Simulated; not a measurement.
# Sr2Se2S, a composed functional: a self-consistent calculation at fixed positions

Program: an electronic-structure code (development build), plane waves with its own PAW datasets. The cell is a crystal's, with a point defect. It was generated, and needn't be a real material.

## Input

Lengths are in Å, energies in eV and positions fractional. Keys for the starting density, mixing and convergence are left out.

```yaml
crystal:
  lattice:
    - [-3.042856, 6.546137, 3.404199]
    - [3.281414, 0.074794, 3.493169]
    - [3.329955, 3.403492, 0.026253]
  atoms:
    - { symbol: Sr, position: [0.002044, 0.982747, 0.001401] }
    - { symbol: Sr, position: [0.501207, 0.499445, 0.994409] }
    - { symbol: Se, position: [0.247716, 0.765815, 0.496321] }
    - { symbol: Se, position: [0.750009, 0.251603, 0.499507] }
    - { symbol: S, position: [0.365081, 0.076296, 0.863186] }
kpoints:
  mp_grid: { grid: [1, 3, 3], shift: [0, 0, 0] }
magnetization:
  spin_polarized: false
scf:
  occupations: { method: fermi_dirac }
hamiltonian:
  pseudopotentials: { kind: paw }
  xc:
    exchange: pbe
    correlation: pbe
    exx: { coeff: 0.496, omega: 0.177 }
basis:
  ecutwfc: 420
```

## Result

The hybrid ran on the mesh above. Its free energy and density were then corrected to a 3×4×5 mesh, by adding the change that a PBE run showed between the two meshes.

- Free energy: -18953.0237 eV per cell, -3790.6047 eV per atom (its zero depends on the PAW datasets)
- Valence electrons: 58
- k-points at the start of the run: 5
- Spin: not polarised

Electrons near each atom are the smooth valence density's integral over a sphere (radii in Å: Sr 1.40, Se 1.40, S 1.32). The spheres may overlap, only waves up to 11 Å⁻¹ are summed, and the values aren't ionic charges.

| Atom | Electrons |
|---|---|
| Sr 1 | 7.97 |
| Sr 2 | 8.02 |
| Se 3 | 14.99 |
| Se 4 | 15.02 |
| S 5 | 5.38 |

Long-wave Fourier components of the smooth valence density, as its integral over the cell times exp(-iG·r), in electrons:

| h k l | d, Å | Re | Im |
|---|---|---|---|
| 1 0 0 | 7.504 | -3.31 | -3.90 |
| 0 1 0 | 4.139 | 4.67 | -1.36 |
| 1 0 1 | 4.063 | 0.02 | -4.33 |
| 0 1 1 | 4.016 | 2.71 | 1.96 |
| 1 1 1 | 3.942 | -14.7 | -1.99 |
| 0 0 1 | 3.901 | -10.9 | 2.74 |
| 1 -1 0 | 3.818 | -14.1 | -5.88 |
| 2 0 0 | 3.752 | -13.7 | 3.02 |
| 1 1 0 | 3.457 | 31.5 | -1.97 |
| 2 0 1 | 3.316 | 31.0 | 2.33 |
| 1 -1 -1 | 3.242 | 30.2 | -1.18 |
| 2 1 1 | 3.127 | -0.99 | 2.47 |
| 1 0 -1 | 3.066 | -3.00 | 0.29 |
| 2 -1 0 | 2.958 | -2.77 | 1.26 |

This state isn't known to be the ground state.
